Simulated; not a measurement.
# Be2Pd2, r2SCAN with spin-orbit coupling: a self-consistent calculation at fixed positions

Program: an electronic-structure code (development build), plane waves with its own PAW datasets. The cell is strained, with displaced atoms. It was generated, and needn't be a real material.

## Input

Lengths are in Å, energies in eV and positions fractional. Keys for the starting density, mixing and convergence are left out.

```yaml
crystal:
  lattice:
    - [5.81573, -0.094975, -0.018337]
    - [-0.047487, 2.807649, -0.068145]
    - [-0.009169, -0.068145, 2.874724]
  atoms:
    - { symbol: Be, position: [0.00905, 0.024087, 0.975618] }
    - { symbol: Be, position: [0.503727, 0.975828, 0.007907] }
    - { symbol: Pd, position: [0.249941, 0.499593, 0.484623] }
    - { symbol: Pd, position: [0.732895, 0.545526, 0.505901] }
kpoints:
  mp_grid: { grid: [3, 6, 6], shift: [0.0, 0.5, 0.0] }
magnetization:
  noncollinear: true
  spin_orbit: true
scf:
  occupations: { method: fermi_dirac }
hamiltonian:
  pseudopotentials: { kind: paw_fr }
  xc: r2scan
basis:
  ecutwfc: 500
```

## Result

- Free energy: -14145.7316 eV per cell, -3536.4329 eV per atom (its zero depends on the PAW datasets)
- Energy extrapolated to zero smearing: -14145.7102 eV per cell
- Valence electrons: 40
- k-points at the start of the run: 54
- Spin: spinor wavefunctions, with every site's spin moment under 0.01 μB

Electrons near each atom are the smooth valence density's integral over a sphere (radii in Å: Be 1.31, Pd 1.40). The spheres may overlap, only waves up to 11 Å⁻¹ are summed, and the values aren't ionic charges.

| Atom | Electrons |
|---|---|
| Be 1 | 1.96 |
| Be 2 | 2.15 |
| Pd 3 | 17.54 |
| Pd 4 | 17.53 |

Long-wave Fourier components of the smooth valence density, as its integral over the cell times exp(-iG·r), in electrons:

| h k l | d, Å | Re | Im |
|---|---|---|---|
| 1 0 0 | 5.813 | -1.71 | -0.14 |
| 2 0 0 | 2.907 | -21.5 | -2.55 |
| 0 0 1 | 2.872 | -21.5 | -0.61 |
| 0 1 0 | 2.804 | -20.7 | 3.11 |
| 1 0 -1 | 2.583 | 2.43 | -0.02 |
| 1 0 1 | 2.567 | -0.29 | 0.03 |
| 1 -1 0 | 2.559 | 3.90 | 0.87 |
| 1 1 0 | 2.493 | -1.81 | 0.05 |
| 0 1 -1 | 2.057 | 15.2 | -2.61 |
| 2 -1 0 | 2.053 | 14.4 | 3.64 |
| 2 0 -1 | 2.051 | 15.1 | 1.15 |
| 2 0 1 | 2.035 | 15.0 | 2.06 |
| 2 1 0 | 1.985 | 14.6 | -0.49 |
| 0 1 1 | 1.960 | 13.9 | -1.55 |

This state isn't known to be the ground state.
